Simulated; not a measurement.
# C4Tb2, PBE: a self-consistent calculation at fixed positions

Program: an electronic-structure code (development build), plane waves with its own PAW datasets. The cell matches entry 1528324 of the Crystallography Open Database, at 0.966 times its volume per atom.

## Input

Lengths are in Å, energies in eV and positions fractional. Keys for the starting density, mixing and convergence are left out.

```yaml
crystal:
  lattice:
    - [0.0, 0.0, 6.13382887]
    - [3.63522762, 0.0, 0.0]
    - [0.0, 3.63522762, 0.0]
  atoms:
    - { symbol: C, position: [0.396, 0.0, 0.0] }
    - { symbol: C, position: [0.896, 0.5, 0.5] }
    - { symbol: C, position: [0.104, 0.5, 0.5] }
    - { symbol: C, position: [0.604, 0.0, 0.0] }
    - { symbol: Tb, position: [0.0, 0.0, 0.0], spin: 6.0 }
    - { symbol: Tb, position: [0.5, 0.5, 0.5], spin: 6.0 }
kpoints:
  mp_grid: { grid: [3, 5, 5], shift: [0.5, 0.0, 0.0] }
magnetization:
  spin_polarized: true
scf:
  occupations: { method: gaussian, width: 0.0375 }
hamiltonian:
  pseudopotentials: { kind: paw }
  xc: pbe
basis:
  ecutwfc: 420
```

## Result

- Free energy: -20892.2893 eV per cell, -3482.0482 eV per atom (its zero depends on the PAW datasets)
- Energy extrapolated to zero smearing: -20892.2859 eV per cell
- Valence electrons: 54
- k-points at the start of the run: 12
- Spin: collinear
- Total spin moment of the cell: about 11.2 μB

Electrons near each atom are the smooth valence density's integral over a sphere (radii in Å: C 1.06, Tb 1.40). The spheres may overlap, only waves up to 11 Å⁻¹ are summed, and the values aren't ionic charges. The spin moments are the program's own, from other spheres that don't overlap.

| Atom | Electrons | Spin moment, μB |
|---|---|---|
| C 1 | 4.31 | -0.02 |
| C 2 | 4.31 | -0.02 |
| C 3 | 4.31 | -0.02 |
| C 4 | 4.31 | -0.02 |
| Tb 5 | 16.84 | 5.75 |
| Tb 6 | 16.84 | 5.75 |

Long-wave Fourier components of the smooth valence density, as its integral over the cell times exp(-iG·r), in electrons:

| h k l | d, Å | Re | Im |
|---|---|---|---|
| 1 0 1 | 3.127 | 16.0 | 0.00 |
| 1 0 -1 | 3.127 | 16.0 | 0.00 |
| 1 1 0 | 3.127 | 16.0 | 0.00 |
| 1 -1 0 | 3.127 | 16.0 | 0.00 |
| 2 0 0 | 3.067 | 25.5 | 0.00 |
| 0 1 1 | 2.571 | 28.3 | 0.00 |
| 0 1 -1 | 2.571 | 28.3 | 0.00 |
| 2 1 1 | 1.970 | 16.2 | 0.00 |
| 2 1 -1 | 1.970 | 16.2 | 0.00 |
| 2 -1 1 | 1.970 | 16.2 | 0.00 |
| 2 -1 -1 | 1.970 | 16.2 | 0.00 |
| 0 0 2 | 1.818 | 17.2 | 0.00 |
| 0 2 0 | 1.818 | 17.2 | 0.00 |
| 3 0 1 | 1.782 | 13.9 | 0.00 |

This state isn't known to be the ground state. An open f shell has many self-consistent states, and a run often ends in a higher one.
